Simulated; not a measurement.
# SiFe2Mn, r2SCAN: a self-consistent calculation at fixed positions

Program: an electronic-structure code (development build), plane waves with its own PAW datasets. The cell is a known structure type with other elements put in, at an estimated volume. It was generated, and needn't be a real material.

## Input

Lengths are in Å, energies in eV and positions fractional. Keys for the starting density, mixing and convergence are left out.

```yaml
crystal:
  lattice:
    - [0.0, 2.7778458, 2.7778458]
    - [2.7778458, 0.0, 2.7778458]
    - [2.7778458, 2.7778458, 0.0]
  atoms:
    - { symbol: Si, position: [0.5, 0.5, 0.5] }
    - { symbol: Fe, position: [0.25, 0.25, 0.25] }
    - { symbol: Fe, position: [0.75, 0.75, 0.75] }
    - { symbol: Mn, position: [0.0, 0.0, 0.0] }
kpoints:
  mp_grid: { grid: [6, 6, 6], shift: [0.0, 0.0, 0.0] }
magnetization:
  spin_polarized: false
scf:
  occupations: { method: fermi_dirac }
  lower_state_search: "off"
hamiltonian:
  pseudopotentials: { kind: paw }
  xc: r2scan
basis:
  ecutwfc: 500
```

## Result

- Free energy: -13513.9427 eV per cell, -3378.4857 eV per atom (its zero depends on the PAW datasets)
- Energy extrapolated to zero smearing: -13513.7900 eV per cell
- Valence electrons: 51
- k-points at the start of the run: 16
- Spin: not polarised

Electrons near each atom are the smooth valence density's integral over a sphere (radii in Å: Si 1.40, Fe 1.40, Mn 1.40). The spheres may overlap, only waves up to 11 Å⁻¹ are summed, and the values aren't ionic charges.

| Atom | Electrons |
|---|---|
| Si 1 | 4.00 |
| Fe 2 | 16.39 |
| Fe 3 | 16.39 |
| Mn 4 | 15.16 |

Long-wave Fourier components of the smooth valence density, as its integral over the cell times exp(-iG·r), in electrons:

| h k l | d, Å | Re | Im |
|---|---|---|---|
| 0 0 1 | 3.208 | 9.57 | 0.00 |
| 0 1 0 | 3.208 | 9.57 | 0.00 |
| 1 0 0 | 3.208 | 9.57 | 0.00 |
| 1 1 1 | 3.208 | 9.57 | 0.00 |
| 0 1 1 | 2.778 | -11.2 | 0.00 |
| 1 0 1 | 2.778 | -11.2 | 0.00 |
| 1 1 0 | 2.778 | -11.2 | 0.00 |
| 0 1 -1 | 1.964 | 23.7 | 0.00 |
| 1 0 -1 | 1.964 | 23.7 | 0.00 |
| 1 1 2 | 1.964 | 23.7 | 0.00 |
| 1 2 1 | 1.964 | 23.7 | 0.00 |
| 1 -1 0 | 1.964 | 23.7 | 0.00 |
| 2 1 1 | 1.964 | 23.7 | 0.00 |
| 0 1 2 | 1.675 | 6.24 | 0.00 |

This state isn't known to be the ground state.
